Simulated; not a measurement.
# K2F6RhNa, r2SCAN: a self-consistent calculation at fixed positions

Program: an electronic-structure code (development build), plane waves with its own PAW datasets. The cell matches entry 1539957 of the Crystallography Open Database, at 1.004 times its volume per atom.

## Input

Lengths are in Å, energies in eV and positions fractional. Keys for the starting density, mixing and convergence are left out.

```yaml
crystal:
  lattice:
    - [0.0, 4.186566, 4.186566]
    - [4.186566, 0.0, 4.186566]
    - [4.186566, 4.186566, 0.0]
  atoms:
    - { symbol: K, position: [0.25, 0.25, 0.25] }
    - { symbol: K, position: [0.75, 0.75, 0.75] }
    - { symbol: F, position: [0.762, 0.238, 0.238] }
    - { symbol: F, position: [0.238, 0.762, 0.238] }
    - { symbol: F, position: [0.238, 0.762, 0.762] }
    - { symbol: F, position: [0.762, 0.238, 0.762] }
    - { symbol: F, position: [0.238, 0.238, 0.762] }
    - { symbol: F, position: [0.762, 0.762, 0.238] }
    - { symbol: Rh, position: [0.0, 0.0, 0.0] }
    - { symbol: Na, position: [0.5, 0.5, 0.5] }
kpoints:
  mp_grid: { grid: [4, 4, 4], shift: [0.0, 0.0, 0.0] }
magnetization:
  spin_polarized: false
scf:
  occupations: { method: fermi_dirac }
  lower_state_search: "off"
hamiltonian:
  pseudopotentials: { kind: paw }
  xc: r2scan
basis:
  ecutwfc: 500
```

## Result

- Free energy: -15856.4478 eV per cell, -1585.6448 eV per atom (its zero depends on the PAW datasets)
- Energy extrapolated to zero smearing: -15856.4478 eV per cell
- Valence electrons: 86
- k-points at the start of the run: 8
- Spin: not polarised

Electrons near each atom are the smooth valence density's integral over a sphere (radii in Å: K 1.40, F 0.96, Rh 1.40, Na 1.40). The spheres may overlap, only waves up to 11 Å⁻¹ are summed, and the values aren't ionic charges.

| Atom | Electrons |
|---|---|
| K 1 | 7.81 |
| K 2 | 7.81 |
| F 3 | 6.74 |
| F 4 | 6.74 |
| F 5 | 6.74 |
| F 6 | 6.74 |
| F 7 | 6.74 |
| F 8 | 6.74 |
| Rh 9 | 16.56 |
| Na 10 | 8.59 |

Long-wave Fourier components of the smooth valence density, as its integral over the cell times exp(-iG·r), in electrons:

| h k l | d, Å | Re | Im |
|---|---|---|---|
| 0 0 1 | 4.834 | 8.90 | 0.00 |
| 0 1 0 | 4.834 | 8.90 | 0.00 |
| 1 0 0 | 4.834 | 8.90 | 0.00 |
| 1 1 1 | 4.834 | 8.90 | 0.00 |
| 0 1 1 | 4.187 | 20.3 | 0.00 |
| 1 0 1 | 4.187 | 20.3 | 0.00 |
| 1 1 0 | 4.187 | 20.3 | 0.00 |
| 0 1 -1 | 2.960 | 16.3 | 0.00 |
| 1 0 -1 | 2.960 | 16.3 | 0.00 |
| 1 1 2 | 2.960 | 16.3 | 0.00 |
| 1 2 1 | 2.960 | 16.3 | 0.00 |
| 1 -1 0 | 2.960 | 16.3 | 0.00 |
| 2 1 1 | 2.960 | 16.3 | 0.00 |
| 0 1 2 | 2.525 | 2.10 | 0.00 |

This state isn't known to be the ground state.
